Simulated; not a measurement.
# Ti2O4, r2SCAN with spin-orbit coupling: a self-consistent calculation at fixed positions

Program: an electronic-structure code (development build), plane waves with its own PAW datasets. The cell matches entry 1530151 of the Crystallography Open Database, at 1.000 times its volume per atom.

## Input

Lengths are in Å, energies in eV and positions fractional. Keys for the starting density, mixing and convergence are left out.

```yaml
crystal:
  lattice:
    - [-1.89, 1.89, 4.755]
    - [1.89, -1.89, 4.755]
    - [1.89, 1.89, -4.755]
  atoms:
    - { symbol: Ti, position: [0.0, 0.0, 0.0], spin: 1, spin_axis: [0.34649, 0.34649, -0.87172] }
    - { symbol: Ti, position: [0.75, 0.25, 0.5], spin: 1, spin_axis: [0.34649, 0.34649, -0.87172] }
    - { symbol: O, position: [0.1775, 0.1775, 0.0] }
    - { symbol: O, position: [0.9275, 0.4275, 0.5] }
    - { symbol: O, position: [0.5725, 0.0725, 0.5] }
    - { symbol: O, position: [0.8225, 0.8225, 0.0] }
kpoints:
  mp_grid: { grid: [5, 5, 7], shift: [0.5, 0.5, 0.0] }
magnetization:
  noncollinear: true
  spin_orbit: true
scf:
  occupations: { method: fermi_dirac, width: 0.0249 }
hamiltonian:
  pseudopotentials: { kind: paw_fr }
  xc: r2scan
basis:
  ecutwfc: 500
```

## Result

- Free energy: -7286.3341 eV per cell, -1214.3890 eV per atom (its zero depends on the PAW datasets)
- Energy extrapolated to zero smearing: -7286.3341 eV per cell
- Valence electrons: 48
- k-points at the start of the run: 54
- Spin: spinor wavefunctions, with every site's spin moment under 0.01 μB

Electrons near each atom are the smooth valence density's integral over a sphere (radii in Å: Ti 1.40, O 0.95). The spheres may overlap, only waves up to 11 Å⁻¹ are summed, and the values aren't ionic charges.

| Atom | Electrons |
|---|---|
| Ti 1 | 13.00 |
| Ti 2 | 13.00 |
| O 3 | 5.94 |
| O 4 | 5.94 |
| O 5 | 5.94 |
| O 6 | 5.94 |

Long-wave Fourier components of the smooth valence density, as its integral over the cell times exp(-iG·r), in electrons:

| h k l | d, Å | Re | Im |
|---|---|---|---|
| 1 0 -1 | 3.513 | 12.3 | -12.3 |
| 0 1 0 | 3.513 | 12.3 | -12.3 |
| 0 1 -1 | 3.513 | 12.3 | 12.3 |
| 1 0 0 | 3.513 | 12.3 | 12.3 |
| 2 1 -2 | 2.429 | -1.66 | -1.66 |
| 1 2 -2 | 2.429 | -1.66 | 1.66 |
| 1 2 -1 | 2.429 | -1.66 | -1.66 |
| 2 1 -1 | 2.429 | -1.66 | 1.66 |
| 2 2 -2 | 2.377 | 7.75 | 0.00 |
| 2 0 -1 | 2.330 | 2.41 | 0.00 |
| 0 2 -1 | 2.330 | 2.41 | 0.00 |
| 1 1 0 | 2.330 | 2.41 | 0.00 |
| 1 1 -2 | 2.330 | 2.41 | 0.00 |
| 1 -1 1 | 1.890 | 20.6 | 0.00 |

This state isn't known to be the ground state.
